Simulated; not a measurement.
# Rb2Cl6V2, r2SCAN: a self-consistent calculation at fixed positions

Program: an electronic-structure code (development build), plane waves with its own PAW datasets. The cell is strained, with displaced atoms. It was generated, and needn't be a real material.

## Input

Lengths are in Å, energies in eV and positions fractional. Keys for the starting density, mixing and convergence are left out.

```yaml
crystal:
  lattice:
    - [7.410253, -0.009988, -0.078602]
    - [-3.713777, 6.338771, -0.022893]
    - [-0.066718, -0.060958, 6.104348]
  atoms:
    - { symbol: Rb, position: [0.321947, 0.650522, 0.749207] }
    - { symbol: Rb, position: [0.649592, 0.314309, 0.246546] }
    - { symbol: Cl, position: [0.121429, 0.311804, 0.250189] }
    - { symbol: Cl, position: [0.854895, 0.160386, 0.744891] }
    - { symbol: Cl, position: [0.651888, 0.836375, 0.23435] }
    - { symbol: Cl, position: [0.850951, 0.664326, 0.732737] }
    - { symbol: Cl, position: [0.167176, 0.840281, 0.234943] }
    - { symbol: Cl, position: [0.354761, 0.193293, 0.74586] }
    - { symbol: V, position: [0.013709, 0.001062, 0.994501] }
    - { symbol: V, position: [0.013099, 0.00334, 0.567825] }
kpoints:
  mp_grid: { grid: [3, 3, 3], shift: [0.0, 0.5, 0.5] }
magnetization:
  spin_polarized: false
scf:
  occupations: { method: fermi_dirac, width: 0.0232 }
  lower_state_search: "off"
hamiltonian:
  pseudopotentials: { kind: paw }
  xc: r2scan
basis:
  ecutwfc: 500
```

## Result

- Free energy: -18906.3182 eV per cell, -1890.6318 eV per atom (its zero depends on the PAW datasets)
- Energy extrapolated to zero smearing: -18906.3179 eV per cell
- Valence electrons: 86
- k-points at the start of the run: 14
- Spin: not polarised

Electrons near each atom are the smooth valence density's integral over a sphere (radii in Å: Rb 1.40, Cl 1.28, V 1.40). The spheres may overlap, only waves up to 11 Å⁻¹ are summed, and the values aren't ionic charges.

| Atom | Electrons |
|---|---|
| Rb 1 | 7.43 |
| Rb 2 | 7.43 |
| Cl 3 | 6.22 |
| Cl 4 | 6.30 |
| Cl 5 | 6.18 |
| Cl 6 | 6.25 |
| Cl 7 | 6.22 |
| Cl 8 | 6.24 |
| V 9 | 11.82 |
| V 10 | 11.98 |

Long-wave Fourier components of the smooth valence density, as its integral over the cell times exp(-iG·r), in electrons:

| h k l | d, Å | Re | Im |
|---|---|---|---|
| 1 -1 0 | 6.404 | 21.1 | -0.60 |
| 1 0 0 | 6.387 | 22.9 | -2.20 |
| 0 1 0 | 6.333 | 22.2 | -1.96 |
| 0 0 1 | 6.102 | 1.32 | 5.04 |
| 1 0 -1 | 4.477 | -2.22 | -5.86 |
| 0 1 -1 | 4.439 | 3.09 | -1.33 |
| 1 -1 -1 | 4.437 | 1.45 | -6.15 |
| 1 -1 1 | 4.399 | -0.22 | 6.41 |
| 0 1 1 | 4.351 | 0.12 | 2.62 |
| 1 0 1 | 4.350 | 3.09 | 4.84 |
| 2 -1 0 | 3.704 | 19.7 | -0.65 |
| 1 -2 0 | 3.673 | 20.0 | 0.18 |
| 1 1 0 | 3.663 | 20.4 | -0.83 |
| 2 -2 0 | 3.202 | -2.38 | -2.30 |

This state isn't known to be the ground state.
